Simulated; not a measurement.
# Gd4Ag4Te4, a composed functional +U: a self-consistent calculation at fixed positions

Program: an electronic-structure code (development build), plane waves with its own PAW datasets. The cell is a known structure type with other elements put in, at an estimated volume. It was generated, and needn't be a real material.

## Input

Lengths are in Å, energies in eV and positions fractional. Keys for the starting density, mixing and convergence are left out.

```yaml
crystal:
  lattice:
    - [6.282766, 0.0, 0.0]
    - [0.0, 4.252124, 0.0]
    - [0.0, 0.0, 12.995894]
  atoms:
    - { symbol: Gd, position: [0.37413, 0.25, 0.65349] }
    - { symbol: Gd, position: [0.12587, 0.75, 0.15349] }
    - { symbol: Gd, position: [0.87413, 0.25, 0.84651] }
    - { symbol: Gd, position: [0.62587, 0.75, 0.34651] }
    - { symbol: Ag, position: [0.92535, 0.25, 0.53337] }
    - { symbol: Ag, position: [0.57465, 0.75, 0.03337] }
    - { symbol: Ag, position: [0.42535, 0.25, 0.96663] }
    - { symbol: Ag, position: [0.07465, 0.75, 0.46663] }
    - { symbol: Te, position: [0.17383, 0.25, 0.3779] }
    - { symbol: Te, position: [0.32617, 0.75, 0.8779] }
    - { symbol: Te, position: [0.67383, 0.25, 0.1221] }
    - { symbol: Te, position: [0.82617, 0.75, 0.6221] }
kpoints:
  mp_grid: { grid: [3, 4, 2], shift: [0.5, 0.5, 0.5] }
magnetization:
  spin_polarized: false
scf:
  occupations: { method: fermi_dirac, width: 0.041 }
hamiltonian:
  pseudopotentials: { kind: paw }
  xc:
    exchange: { pbe: { weight: 1.0, kappa: 1.051, mu: 0.1591 } }
    correlation: pbe
  hubbard:
    projectors: all-electron-ortho-atomic
    sites: [{ species: Gd, l: f, u_eff: 6.21 }]
basis:
  ecutwfc: 420
```

## Result

- Free energy: -94905.9659 eV per cell, -7908.8305 eV per atom (its zero depends on the PAW datasets)
- Energy extrapolated to zero smearing: -94905.9386 eV per cell
- Valence electrons: 212
- k-points at the start of the run: 12 (the crystal's symmetry wasn't imposed)
- Spin: not polarised

Electrons near each atom are the smooth valence density's integral over a sphere (radii in Å: Gd 1.40, Ag 1.40, Te 1.40). The spheres may overlap, only waves up to 11 Å⁻¹ are summed, and the values aren't ionic charges.

| Atom | Electrons |
|---|---|
| Gd 1 | 15.84 |
| Gd 2 | 15.84 |
| Gd 3 | 15.84 |
| Gd 4 | 15.84 |
| Ag 5 | 18.63 |
| Ag 6 | 18.63 |
| Ag 7 | 18.63 |
| Ag 8 | 18.63 |
| Te 9 | 14.34 |
| Te 10 | 14.34 |
| Te 11 | 14.34 |
| Te 12 | 14.34 |

Eigenvalues of the Hubbard occupation matrices (for one spin):

- Gd 1 4f: 0.00 0.00 0.00 0.99 0.99 0.99 0.99
- Gd 2 4f: 0.00 0.00 0.00 0.99 0.99 0.99 0.99
- Gd 3 4f: 0.00 0.00 0.00 0.99 0.99 0.99 0.99
- Gd 4 4f: 0.00 0.00 0.00 0.99 0.99 0.99 0.99

Long-wave Fourier components of the smooth valence density, as its integral over the cell times exp(-iG·r), in electrons:

| h k l | d, Å | Re | Im |
|---|---|---|---|
| 0 0 2 | 6.498 | 43.2 | 0.00 |
| 1 0 1 | 5.656 | -52.2 | 0.00 |
| 1 0 -1 | 5.656 | -52.2 | 0.00 |
| 1 0 2 | 4.517 | 18.7 | 0.00 |
| 1 0 -2 | 4.517 | -18.7 | 0.00 |
| 0 1 1 | 4.041 | 22.6 | 0.00 |
| 0 1 -1 | 4.041 | -22.6 | 0.00 |
| 1 0 3 | 3.566 | -60.1 | 0.00 |
| 1 0 -3 | 3.566 | -60.1 | 0.00 |
| 1 1 1 | 3.399 | 21.3 | 0.00 |
| 1 1 -1 | 3.399 | 21.3 | 0.00 |
| 1 -1 1 | 3.399 | -21.2 | 0.00 |
| 1 -1 -1 | 3.399 | -21.2 | 0.00 |
| 0 0 4 | 3.249 | -38.7 | 0.00 |

A later search on this cell and these settings reached a state 2.0 meV per atom lower, so the state above isn't the ground state.
